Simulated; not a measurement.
# Re2S, r2SCAN0: a self-consistent calculation at fixed positions

Program: an electronic-structure code (development build), plane waves with its own PAW datasets. The cell is a known structure type with other elements put in, at an estimated volume. It was generated, and needn't be a real material.

## Input

Lengths are in Å, energies in eV and positions fractional. Keys for the starting density, mixing and convergence are left out.

```yaml
crystal:
  lattice:
    - [0.0, 3.23841, 3.23841]
    - [3.23841, 0.0, 3.23841]
    - [3.23841, 3.23841, 0.0]
  atoms:
    - { symbol: Re, position: [0.25, 0.25, 0.25] }
    - { symbol: Re, position: [0.75, 0.75, 0.75] }
    - { symbol: S, position: [0.0, 0.0, 0.0] }
kpoints:
  mp_grid: { grid: [3, 3, 3], shift: [0, 0, 0] }
magnetization:
  spin_polarized: false
scf:
  occupations: { method: gaussian, width: 0.022 }
hamiltonian:
  pseudopotentials: { kind: paw }
  xc: r2scan0
basis:
  ecutwfc: 500
```

## Result

The hybrid ran on the mesh above. Its free energy and density were then corrected to a 5×5×5 mesh, by adding the change that an r2SCAN run showed between the two meshes.

- Free energy: -22649.7902 eV per cell, -7549.9301 eV per atom (its zero depends on the PAW datasets)
- Valence electrons: 36
- k-points at the start of the run: 4
- Spin: not polarised

Electrons near each atom are the smooth valence density's integral over a sphere (radii in Å: Re 1.40, S 1.32). The spheres may overlap, only waves up to 11 Å⁻¹ are summed, and the values aren't ionic charges.

| Atom | Electrons |
|---|---|
| Re 1 | 13.06 |
| Re 2 | 13.06 |
| S 3 | 5.14 |

Long-wave Fourier components of the smooth valence density, as its integral over the cell times exp(-iG·r), in electrons:

| h k l | d, Å | Re | Im |
|---|---|---|---|
| 0 1 0 | 3.739 | 3.34 | 0.00 |
| 1 0 0 | 3.739 | 3.34 | 0.00 |
| 0 0 1 | 3.739 | 3.34 | 0.00 |
| 1 1 1 | 3.739 | 3.34 | 0.00 |
| 1 1 0 | 3.238 | -14.7 | 0.00 |
| 0 1 1 | 3.238 | -14.7 | 0.00 |
| 1 0 1 | 3.238 | -14.7 | 0.00 |
| 0 1 -1 | 2.290 | 12.7 | 0.00 |
| 1 0 -1 | 2.290 | 12.7 | 0.00 |
| 1 2 1 | 2.290 | 12.7 | 0.00 |
| 1 -1 0 | 2.290 | 12.7 | 0.00 |
| 2 1 1 | 2.290 | 12.7 | 0.00 |
| 1 1 2 | 2.290 | 12.7 | 0.00 |
| 0 2 1 | 1.953 | 0.56 | 0.00 |

A later search on this cell and these settings reached a state 44 meV per atom lower, so the state above isn't the ground state.
